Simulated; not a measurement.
# Sr2IrO4, PBE: a self-consistent calculation at fixed positions

Program: an electronic-structure code (development build), plane waves with its own PAW datasets. The cell is a known structure type with other elements put in, then strained and with its atoms displaced. It was generated, and needn't be a real material.

## Input

Lengths are in Å, energies in eV and positions fractional. Keys for the starting density, mixing and convergence are left out.

```yaml
crystal:
  lattice:
    - [0.001551, 3.866571, 0.003863]
    - [3.865349, 0.001551, -0.008832]
    - [1.947984, 1.927704, -6.357633]
  atoms:
    - { symbol: Sr, position: [0.331569, 0.360839, 0.287468] }
    - { symbol: Sr, position: [0.648579, 0.638218, 0.7055] }
    - { symbol: Ir, position: [0.019805, 0.009381, 0.00073] }
    - { symbol: O, position: [0.486501, 0.002342, 0.998757] }
    - { symbol: O, position: [0.021208, 0.503307, 0.001771] }
    - { symbol: O, position: [0.170205, 0.179195, 0.671061] }
    - { symbol: O, position: [0.850284, 0.833042, 0.325912] }
kpoints:
  mp_grid: { grid: [5, 5, 3], shift: [0.0, 0.0, 0.5] }
magnetization:
  spin_polarized: false
scf:
  occupations: { method: fermi_dirac }
  lower_state_search: "off"
hamiltonian:
  pseudopotentials: { kind: paw }
  xc: pbe
basis:
  ecutwfc: 420
```

## Result

- Free energy: -21296.6702 eV per cell, -3042.3815 eV per atom (its zero depends on the PAW datasets)
- Energy extrapolated to zero smearing: -21296.6078 eV per cell
- Valence electrons: 61
- k-points at the start of the run: 38
- Spin: not polarised

Electrons near each atom are the smooth valence density's integral over a sphere (radii in Å: Sr 1.40, Ir 1.40, O 0.95). The spheres may overlap, only waves up to 11 Å⁻¹ are summed, and the values aren't ionic charges.

| Atom | Electrons |
|---|---|
| Sr 1 | 8.13 |
| Sr 2 | 8.11 |
| Ir 3 | 16.84 |
| O 4 | 5.87 |
| O 5 | 5.84 |
| O 6 | 5.63 |
| O 7 | 5.65 |

Long-wave Fourier components of the smooth valence density, as its integral over the cell times exp(-iG·r), in electrons:

| h k l | d, Å | Re | Im |
|---|---|---|---|
| 0 0 1 | 6.355 | 16.6 | -0.23 |
| 0 1 1 | 3.703 | 10.6 | -0.94 |
| 1 0 0 | 3.701 | 10.6 | -3.27 |
| 1 0 1 | 3.697 | 8.68 | -3.60 |
| 0 1 0 | 3.693 | 8.76 | -0.86 |
| 0 0 2 | 3.178 | 5.55 | -0.61 |
| 0 1 2 | 2.862 | 8.77 | 0.12 |
| 1 0 -1 | 2.859 | 8.82 | -0.99 |
| 1 0 2 | 2.853 | 8.11 | -1.12 |
| 0 1 -1 | 2.849 | 8.39 | -0.29 |
| 1 1 1 | 2.735 | 17.1 | -1.37 |
| 1 -1 0 | 2.732 | 17.2 | -0.25 |
| 1 -1 -1 | 2.515 | -5.62 | -0.43 |
| 1 1 2 | 2.514 | -4.90 | -1.07 |

This state isn't known to be the ground state.
